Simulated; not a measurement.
# SrGaHSi, r2SCAN: a self-consistent calculation at fixed positions

Program: an electronic-structure code (development build), plane waves with its own PAW datasets. The cell matches entry 4124020 of the Crystallography Open Database, at 1.007 times its volume per atom.

## Input

Lengths are in Å, energies in eV and positions fractional. Keys for the starting density, mixing and convergence are left out.

```yaml
crystal:
  lattice:
    - [2.098812, 3.635248, 0.0]
    - [-2.098812, 3.635248, 0.0]
    - [0.0, 0.0, 5.013876]
  atoms:
    - { symbol: Sr, position: [0.0, 0.0, 0.0] }
    - { symbol: Ga, position: [0.6667, 0.6666, 0.5494] }
    - { symbol: H, position: [0.6667, 0.6666, 0.9031] }
    - { symbol: Si, position: [0.3333, 0.3334, 0.4444] }
kpoints:
  mp_grid: { grid: [5, 5, 4], shift: [0.0, 0.0, 0.5] }
magnetization:
  spin_polarized: false
scf:
  occupations: { method: fermi_dirac }
  lower_state_search: "off"
hamiltonian:
  pseudopotentials: { kind: paw }
  xc: r2scan
basis:
  ecutwfc: 500
```

## Result

- Free energy: -8002.4027 eV per cell, -2000.6007 eV per atom (its zero depends on the PAW datasets)
- Energy extrapolated to zero smearing: -8002.4023 eV per cell
- Valence electrons: 28
- k-points at the start of the run: 30
- Spin: not polarised

Electrons near each atom are the smooth valence density's integral over a sphere (radii in Å: Sr 1.40, Ga 1.40, H 0.66, Si 1.40). The spheres may overlap, only waves up to 11 Å⁻¹ are summed, and the values aren't ionic charges.

| Atom | Electrons |
|---|---|
| Sr 1 | 8.02 |
| Ga 2 | 12.24 |
| H 3 | 0.69 |
| Si 4 | 3.34 |

Long-wave Fourier components of the smooth valence density, as its integral over the cell times exp(-iG·r), in electrons:

| h k l | d, Å | Re | Im |
|---|---|---|---|
| 0 0 1 | 5.014 | -5.19 | 3.01 |
| 0 1 0 | 3.635 | -0.71 | 7.82 |
| 1 0 0 | 3.635 | -0.70 | 7.82 |
| 1 1 0 | 3.635 | -0.70 | -7.82 |
| 0 1 1 | 2.943 | 5.90 | -7.46 |
| 0 1 -1 | 2.943 | 12.0 | -4.69 |
| 1 0 1 | 2.943 | 5.89 | -7.46 |
| 1 0 -1 | 2.943 | 12.0 | -4.69 |
| 1 1 1 | 2.943 | 12.0 | 4.69 |
| 1 1 -1 | 2.943 | 5.89 | 7.46 |
| 0 0 2 | 2.507 | 10.8 | -3.86 |
| 1 2 0 | 2.099 | 10.3 | 0.00 |
| 1 -1 0 | 2.099 | 10.3 | 0.00 |
| 2 1 0 | 2.099 | 10.3 | 0.00 |

This state isn't known to be the ground state.
